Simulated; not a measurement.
# Ca2Mo2I2, a composed functional: a self-consistent calculation at fixed positions

Program: an electronic-structure code (development build), plane waves with its own PAW datasets. The cell is a known structure type with other elements put in, at an estimated volume. It was generated, and needn't be a real material.

## Input

Lengths are in Å, energies in eV and positions fractional. Keys for the starting density, mixing and convergence are left out.

```yaml
crystal:
  lattice:
    - [4.177634, 0.0, 0.0]
    - [0.0, 4.177634, 0.0]
    - [0.0, 0.0, 9.175198]
  atoms:
    - { symbol: Ca, position: [0.0, 0.5, 0.16] }
    - { symbol: Ca, position: [0.5, 0.0, 0.84] }
    - { symbol: Mo, position: [0.0, 0.0, 0.0], spin: 2.0 }
    - { symbol: Mo, position: [0.5, 0.5, 0.0], spin: -2.0 }
    - { symbol: I, position: [0.0, 0.5, 0.675] }
    - { symbol: I, position: [0.5, 0.0, 0.325] }
kpoints:
  mp_grid: { grid: [4, 4, 2], shift: [0, 0, 0] }
magnetization:
  spin_polarized: true
scf:
  occupations: { method: fermi_dirac }
hamiltonian:
  pseudopotentials: { kind: paw }
  xc:
    exchange: hjs_pbesol
    correlation: pbesol
    exx: { coeff: 0.274, omega: 0.264 }
basis:
  ecutwfc: 420
```

## Result

- Free energy: -28354.4209 eV per cell, -4725.7368 eV per atom (its zero depends on the PAW datasets)
- Energy extrapolated to zero smearing: -28354.3760 eV per cell
- Valence electrons: 82
- k-points at the start of the run: 12
- Spin: collinear
- Total spin moment of the cell: about 0.0 μB

Electrons near each atom are the smooth valence density's integral over a sphere (radii in Å: Ca 1.40, Mo 1.40, I 1.40). The spheres may overlap, only waves up to 11 Å⁻¹ are summed, and the values aren't ionic charges. The spin moments are the program's own, from other spheres that don't overlap.

| Atom | Electrons | Spin moment, μB |
|---|---|---|
| Ca 1 | 9.02 | 0.00 |
| Ca 2 | 9.02 | 0.00 |
| Mo 3 | 12.86 | 2.22 |
| Mo 4 | 12.86 | -2.22 |
| I 5 | 15.09 | 0.00 |
| I 6 | 15.09 | 0.00 |

Long-wave Fourier components of the smooth valence density, as its integral over the cell times exp(-iG·r), in electrons:

| h k l | d, Å | Re | Im |
|---|---|---|---|
| 0 0 1 | 9.175 | 21.5 | 0.00 |
| 0 0 2 | 4.588 | -0.34 | 0.00 |
| 0 1 1 | 3.802 | 0.00 | -10.3 |
| 0 1 -1 | 3.802 | 0.00 | 10.3 |
| 1 0 1 | 3.802 | 0.00 | 10.3 |
| 1 0 -1 | 3.802 | 0.00 | -10.3 |
| 0 1 2 | 3.089 | 0.00 | 27.2 |
| 0 1 -2 | 3.089 | 0.00 | -27.2 |
| 1 0 2 | 3.089 | 0.00 | -27.2 |
| 1 0 -2 | 3.089 | 0.00 | 27.2 |
| 0 0 3 | 3.058 | 25.0 | 0.00 |
| 1 1 0 | 2.954 | -15.8 | 0.00 |
| 1 -1 0 | 2.954 | -15.8 | 0.00 |
| 1 1 1 | 2.812 | 17.3 | 0.00 |

This state isn't known to be the ground state.
